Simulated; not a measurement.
# FeCo, revPBE with spin-orbit coupling: a self-consistent calculation at fixed positions

Program: an electronic-structure code (development build), plane waves with its own PAW datasets. The cell is a known structure type with other elements put in, at an estimated volume, with no exact symmetry. It was generated, and needn't be a real material.

## Input

Lengths are in Å, energies in eV and positions fractional. Keys for the starting density, mixing and convergence are left out.

```yaml
crystal:
  lattice:
    - [2.60098766, -0.05145466, 0.01645789]
    - [-1.3095148, 2.23406685, -0.04500784]
    - [-0.04815137, -0.01032836, 4.08409033]
  atoms:
    - { symbol: Fe, position: [0.36560859, 0.649976455, 0.253361531], spin: 2.53, spin_axis: [0.0, 0.0, 1.0] }
    - { symbol: Co, position: [0.674778961, 0.312715091, 0.75618843], spin: 1.9, spin_axis: [1.0, 0.0, 0.0] }
kpoints:
  mp_grid: { grid: [8, 8, 5], shift: [0.0, 0.5, 0.0] }
magnetization:
  noncollinear: true
  spin_orbit: true
scf:
  occupations: { method: gaussian, width: 0.1205 }
hamiltonian:
  pseudopotentials: { kind: paw_fr }
  xc: revpbe
basis:
  ecutwfc: 420
```

## Result

The moments were held by a constraint that the input above leaves out: spin_locking {"lock_directions": true}.

- Free energy: -9613.6156 eV per cell, -4806.8078 eV per atom (its zero depends on the PAW datasets)
- Energy extrapolated to zero smearing: -9613.6043 eV per cell
- Valence electrons: 33
- k-points at the start of the run: 320
- Spin: spinor wavefunctions
- Total spin moment of the cell: about (1.4, 0.0, 2.2) μB

Electrons near each atom are the smooth valence density's integral over a sphere (radii in Å: Fe 1.40, Co 1.39). The spheres may overlap, only waves up to 11 Å⁻¹ are summed, and the values aren't ionic charges. The spin moments are the program's own, under a smooth weight round each atom that overlaps its neighbours', so an atom can show some of a neighbour's spin and they needn't add up to the total.

| Atom | Electrons | Spin moment (x, y, z), μB |
|---|---|---|
| Fe 1 | 15.88 | 0.00, 0.00, 2.20 |
| Co 2 | 16.86 | 1.41, 0.00, 0.02 |

Long-wave Fourier components of the smooth valence density, as its integral over the cell times exp(-iG·r), in electrons:

| h k l | d, Å | Re | Im |
|---|---|---|---|
| 0 0 1 | 4.084 | 0.28 | 1.10 |
| 1 -1 0 | 2.265 | -8.81 | 1.11 |
| 1 0 0 | 2.218 | -10.8 | 2.36 |
| 0 1 0 | 2.208 | -9.32 | -2.14 |
| 0 0 2 | 2.042 | -18.2 | 1.11 |
| 1 -1 1 | 1.985 | 15.1 | -4.79 |
| 1 -1 -1 | 1.977 | -15.4 | 3.87 |
| 1 0 -1 | 1.961 | 14.4 | -0.73 |
| 0 1 -1 | 1.958 | -15.3 | -1.69 |
| 1 0 1 | 1.937 | -14.3 | 1.61 |
| 0 1 1 | 1.927 | 14.9 | 0.73 |
| 1 -1 2 | 1.520 | 6.12 | -0.88 |
| 0 1 -2 | 1.514 | 5.97 | 2.08 |
| 1 0 -2 | 1.513 | 7.55 | -1.43 |
